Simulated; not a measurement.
# Ca4Ir4Ni4, RPBE: a self-consistent calculation at fixed positions

Program: an electronic-structure code (development build), plane waves with its own PAW datasets. The cell is a known structure type with other elements put in, then strained and with its atoms displaced. It was generated, and needn't be a real material.

## Input

Lengths are in Å, energies in eV and positions fractional. Keys for the starting density, mixing and convergence are left out.

```yaml
crystal:
  lattice:
    - [6.900118, 0.006287, -0.017359]
    - [0.003876, 4.250998, -0.011709]
    - [-0.018352, -0.02008, 7.272732]
  atoms:
    - { symbol: Ca, position: [0.017962, 0.250973, 0.690733] }
    - { symbol: Ca, position: [0.483836, 0.788962, 0.192714] }
    - { symbol: Ca, position: [0.515207, 0.236741, 0.805718] }
    - { symbol: Ca, position: [0.000413, 0.731095, 0.324758] }
    - { symbol: Ir, position: [0.159476, 0.267598, 0.081321] }
    - { symbol: Ir, position: [0.308724, 0.724191, 0.552512] }
    - { symbol: Ir, position: [0.681582, 0.234648, 0.416913] }
    - { symbol: Ir, position: [0.826238, 0.766026, 0.925305] }
    - { symbol: Ni, position: [0.274111, 0.282297, 0.392431] }
    - { symbol: Ni, position: [0.198061, 0.725303, 0.90374] }
    - { symbol: Ni, position: [0.800154, 0.250638, 0.078355] }
    - { symbol: Ni, position: [0.697835, 0.75296, 0.595059] }
kpoints:
  mp_grid: { grid: [3, 4, 3], shift: [0.0, 0.5, 0.0] }
magnetization:
  spin_polarized: false
scf:
  occupations: { method: fermi_dirac }
  lower_state_search: "off"
hamiltonian:
  pseudopotentials: { kind: paw }
  xc: rpbe
basis:
  ecutwfc: 420
```

## Result

- Free energy: -78458.5815 eV per cell, -6538.2151 eV per atom (its zero depends on the PAW datasets)
- Energy extrapolated to zero smearing: -78458.2869 eV per cell
- Valence electrons: 180
- k-points at the start of the run: 18
- Spin: not polarised

Electrons near each atom are the smooth valence density's integral over a sphere (radii in Å: Ca 1.40, Ir 1.40, Ni 1.38). The spheres may overlap, only waves up to 11 Å⁻¹ are summed, and the values aren't ionic charges.

| Atom | Electrons |
|---|---|
| Ca 1 | 8.64 |
| Ca 2 | 8.62 |
| Ca 3 | 8.56 |
| Ca 4 | 8.71 |
| Ir 5 | 16.02 |
| Ir 6 | 16.05 |
| Ir 7 | 15.92 |
| Ir 8 | 16.00 |
| Ni 9 | 18.01 |
| Ni 10 | 17.73 |
| Ni 11 | 17.88 |
| Ni 12 | 17.69 |

Long-wave Fourier components of the smooth valence density, as its integral over the cell times exp(-iG·r), in electrons:

| h k l | d, Å | Re | Im |
|---|---|---|---|
| 0 0 1 | 7.273 | -0.23 | -2.34 |
| 1 0 0 | 6.900 | 6.12 | -1.37 |
| 1 0 -1 | 5.018 | 29.2 | 3.24 |
| 1 0 1 | 4.993 | 21.0 | 3.08 |
| 0 1 0 | 4.251 | -4.83 | -0.16 |
| 0 1 -1 | 3.679 | 31.4 | -3.51 |
| 0 1 1 | 3.661 | -27.3 | -2.68 |
| 0 0 2 | 3.636 | 31.6 | 5.38 |
| 1 1 0 | 3.622 | -1.86 | 7.68 |
| 1 -1 0 | 3.616 | -4.64 | 12.7 |
| 2 0 0 | 3.450 | -50.7 | -8.17 |
| 1 1 -1 | 3.252 | 11.6 | -2.66 |
| 1 -1 1 | 3.241 | -9.78 | -0.20 |
| 1 -1 -1 | 3.235 | -15.1 | -3.72 |

This state isn't known to be the ground state.
